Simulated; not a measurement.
# NaBr, a composed functional: a self-consistent calculation at fixed positions

Program: an electronic-structure code (development build), plane waves with its own PAW datasets. The cell is a known structure type with other elements put in, at an estimated volume. It was generated, and needn't be a real material.

## Input

Lengths are in Å, energies in eV and positions fractional. Keys for the starting density, mixing and convergence are left out.

```yaml
crystal:
  lattice:
    - [0.0, 3.021239, 3.021239]
    - [3.021239, 0.0, 3.021239]
    - [3.021239, 3.021239, 0.0]
  atoms:
    - { symbol: Na, position: [0.0, 0.0, 0.0] }
    - { symbol: Br, position: [0.5, 0.5, 0.5] }
kpoints:
  mp_grid: { grid: [5, 5, 5], shift: [0.0, 0.0, 0.0] }
magnetization:
  spin_polarized: false
scf:
  occupations: { method: fermi_dirac }
  lower_state_search: "off"
hamiltonian:
  pseudopotentials: { kind: paw }
  xc:
    exchange: { pbe: { weight: 1.0, kappa: 1.002, mu: 0.238 } }
    correlation: pbe
basis:
  ecutwfc: 420
```

## Result

- Free energy: -4288.7824 eV per cell, -2144.3912 eV per atom (its zero depends on the PAW datasets)
- Energy extrapolated to zero smearing: -4288.7824 eV per cell
- Valence electrons: 16
- k-points at the start of the run: 10
- Spin: not polarised

Electrons near each atom are the smooth valence density's integral over a sphere (radii in Å: Na 1.40, Br 1.40). The spheres may overlap, only waves up to 11 Å⁻¹ are summed, and the values aren't ionic charges.

| Atom | Electrons |
|---|---|
| Na 1 | 8.20 |
| Br 2 | 6.12 |

Long-wave Fourier components of the smooth valence density, as its integral over the cell times exp(-iG·r), in electrons:

| h k l | d, Å | Re | Im |
|---|---|---|---|
| 0 1 0 | 3.489 | 3.30 | 0.00 |
| 1 0 0 | 3.489 | 3.30 | 0.00 |
| 1 1 1 | 3.489 | 3.30 | 0.00 |
| 0 0 1 | 3.489 | 3.30 | 0.00 |
| 0 1 1 | 3.021 | 9.59 | 0.00 |
| 1 0 1 | 3.021 | 9.59 | 0.00 |
| 1 1 0 | 3.021 | 9.59 | 0.00 |
| 1 1 2 | 2.136 | 6.63 | 0.00 |
| 1 2 1 | 2.136 | 6.63 | 0.00 |
| 1 -1 0 | 2.136 | 6.63 | 0.00 |
| 2 1 1 | 2.136 | 6.63 | 0.00 |
| 0 1 -1 | 2.136 | 6.63 | 0.00 |
| 1 0 -1 | 2.136 | 6.63 | 0.00 |
| 2 2 1 | 1.822 | 4.59 | 0.00 |

This state isn't known to be the ground state.
